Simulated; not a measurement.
# NaCl, PBE: a self-consistent calculation at fixed positions

Program: an electronic-structure code (development build), plane waves with its own PAW datasets. The cell matches entry 9006373 of the Crystallography Open Database, at 1.050 times its volume per atom.

## Input

Lengths are in Å, energies in eV and positions fractional. Keys for the starting density, mixing and convergence are left out.

```yaml
crystal:
  lattice:
    - [0.0, 2.85945, 2.85945]
    - [2.85945, 0.0, 2.85945]
    - [2.85945, 2.85945, 0.0]
  atoms:
    - { symbol: Na, position: [0.0, 0.0, 0.0] }
    - { symbol: Cl, position: [0.5, 0.5, 0.5] }
kpoints:
  mp_grid: { grid: [5, 5, 5], shift: [0.0, 0.0, 0.0] }
magnetization:
  spin_polarized: false
scf:
  occupations: { method: fermi_dirac }
  lower_state_search: "off"
hamiltonian:
  pseudopotentials: { kind: paw }
  xc: pbe
basis:
  ecutwfc: 420
```

## Result

- Free energy: -2569.5544 eV per cell, -1284.7772 eV per atom (its zero depends on the PAW datasets)
- Energy extrapolated to zero smearing: -2569.5544 eV per cell
- Valence electrons: 16
- k-points at the start of the run: 10
- Spin: not polarised

Electrons near each atom are the smooth valence density's integral over a sphere (radii in Å: Na 1.40, Cl 1.28). The spheres may overlap, only waves up to 11 Å⁻¹ are summed, and the values aren't ionic charges.

| Atom | Electrons |
|---|---|
| Na 1 | 8.22 |
| Cl 2 | 6.24 |

Long-wave Fourier components of the smooth valence density, as its integral over the cell times exp(-iG·r), in electrons:

| h k l | d, Å | Re | Im |
|---|---|---|---|
| 0 0 1 | 3.302 | 2.85 | 0.00 |
| 0 1 0 | 3.302 | 2.85 | 0.00 |
| 1 0 0 | 3.302 | 2.85 | 0.00 |
| 1 1 1 | 3.302 | 2.85 | 0.00 |
| 0 1 1 | 2.859 | 9.82 | 0.00 |
| 1 0 1 | 2.859 | 9.82 | 0.00 |
| 1 1 0 | 2.859 | 9.82 | 0.00 |
| 0 1 -1 | 2.022 | 6.79 | 0.00 |
| 1 0 -1 | 2.022 | 6.79 | 0.00 |
| 1 1 2 | 2.022 | 6.79 | 0.00 |
| 1 2 1 | 2.022 | 6.79 | 0.00 |
| 1 -1 0 | 2.022 | 6.79 | 0.00 |
| 2 1 1 | 2.022 | 6.79 | 0.00 |
| 0 1 2 | 1.724 | 4.00 | 0.00 |

This state isn't known to be the ground state.
